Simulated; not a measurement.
# La4O12Mn4, PBE +U: a self-consistent calculation at fixed positions

Program: an electronic-structure code (development build), plane waves with its own PAW datasets. The cell matches entry 1531526 of the Crystallography Open Database, at 1.034 times its volume per atom.

## Input

Lengths are in Å, energies in eV and positions fractional. Keys for the starting density, mixing and convergence are left out.

```yaml
crystal:
  lattice:
    - [2.78138088, -1.60583688, 8.95035502]
    - [-2.78138088, 1.60582677, 4.47517751]
    - [2.78138088, 4.81749042, 0.0]
  atoms:
    - { symbol: La, position: [0.25, 0.75, 0.5] }
    - { symbol: La, position: [0.75, 0.75, 0.0] }
    - { symbol: La, position: [0.25, 0.25, 0.0] }
    - { symbol: La, position: [0.75, 0.25, 0.5] }
    - { symbol: O, position: [0.02835, 0.6933, 0.77835] }
    - { symbol: O, position: [0.52835, 0.6933, 0.27835] }
    - { symbol: O, position: [0.47165, 0.8067, 0.77835] }
    - { symbol: O, position: [0.97165, 0.8067, 0.27835] }
    - { symbol: O, position: [0.25, 0.25, 0.4433] }
    - { symbol: O, position: [0.75, 0.25, 0.9433] }
    - { symbol: O, position: [0.47165, 0.3067, 0.72165] }
    - { symbol: O, position: [0.97165, 0.3067, 0.22165] }
    - { symbol: O, position: [0.02835, 0.1933, 0.72165] }
    - { symbol: O, position: [0.52835, 0.1933, 0.22165] }
    - { symbol: O, position: [0.25, 0.75, 0.0567] }
    - { symbol: O, position: [0.75, 0.75, 0.5567] }
    - { symbol: Mn, position: [0.0, 0.0, 0.0] }
    - { symbol: Mn, position: [0.5, 0.0, 0.5] }
    - { symbol: Mn, position: [0.0, 0.5, 0.5] }
    - { symbol: Mn, position: [0.5, 0.5, 0.0] }
kpoints:
  mp_grid: { grid: [3, 4, 3], shift: [0.0, 0.0, 0.5] }
magnetization:
  spin_polarized: true
scf:
  occupations: { method: fermi_dirac }
hamiltonian:
  pseudopotentials: { kind: paw }
  xc: pbe
  hubbard:
    projectors: all-electron-ortho-atomic
    sites: [{ species: Mn, l: d, u_eff: 1.49 }]
basis:
  ecutwfc: 420
```

## Result

- Free energy: -47424.5105 eV per cell, -2371.2255 eV per atom (its zero depends on the PAW datasets)
- Energy extrapolated to zero smearing: -47424.4733 eV per cell
- Valence electrons: 176
- k-points at the start of the run: 14
- Spin: collinear
- Total spin moment of the cell: about 16.0 μB

Electrons near each atom are the smooth valence density's integral over a sphere (radii in Å: La 1.40, O 0.95, Mn 1.40). The spheres may overlap, only waves up to 11 Å⁻¹ are summed, and the values aren't ionic charges. The spin moments are the program's own, from other spheres that don't overlap.

| Atom | Electrons | Spin moment, μB |
|---|---|---|
| La 1 | 8.17 | 0.02 |
| La 2 | 8.17 | 0.02 |
| La 3 | 8.17 | 0.02 |
| La 4 | 8.17 | 0.02 |
| O 5 | 5.71 | 0.03 |
| O 6 | 5.71 | 0.03 |
| O 7 | 5.71 | 0.03 |
| O 8 | 5.71 | 0.03 |
| O 9 | 5.71 | 0.03 |
| O 10 | 5.71 | 0.03 |
| O 11 | 5.71 | 0.03 |
| O 12 | 5.71 | 0.03 |
| O 13 | 5.71 | 0.03 |
| O 14 | 5.71 | 0.03 |
| O 15 | 5.71 | 0.03 |
| O 16 | 5.71 | 0.03 |
| Mn 17 | 15.19 | 3.35 |
| Mn 18 | 15.19 | 3.35 |
| Mn 19 | 15.19 | 3.35 |
| Mn 20 | 15.19 | 3.35 |

Long-wave Fourier components of the smooth valence density, as its integral over the cell times exp(-iG·r), in electrons:

| h k l | d, Å | Re | Im |
|---|---|---|---|
| 2 0 0 | 3.914 | 41.6 | 0.00 |
| 1 1 -1 | 3.914 | 41.6 | 0.00 |
| 1 1 1 | 3.914 | 41.6 | 0.00 |
| 1 -1 1 | 2.781 | 34.0 | 0.00 |
| 1 -1 -1 | 2.781 | 34.0 | 0.00 |
| 0 0 2 | 2.781 | 34.0 | 0.00 |
| 3 1 -1 | 2.754 | 37.8 | 0.00 |
| 3 1 1 | 2.754 | 37.8 | 0.00 |
| 2 2 0 | 2.754 | 37.8 | 0.00 |
| 3 0 1 | 2.362 | 20.2 | 0.00 |
| 3 0 -1 | 2.362 | -20.2 | 0.00 |
| 2 1 -2 | 2.362 | 20.2 | 0.00 |
| 2 1 2 | 2.362 | -20.2 | 0.00 |
| 1 2 1 | 2.362 | 20.2 | 0.00 |

This state isn't known to be the ground state.
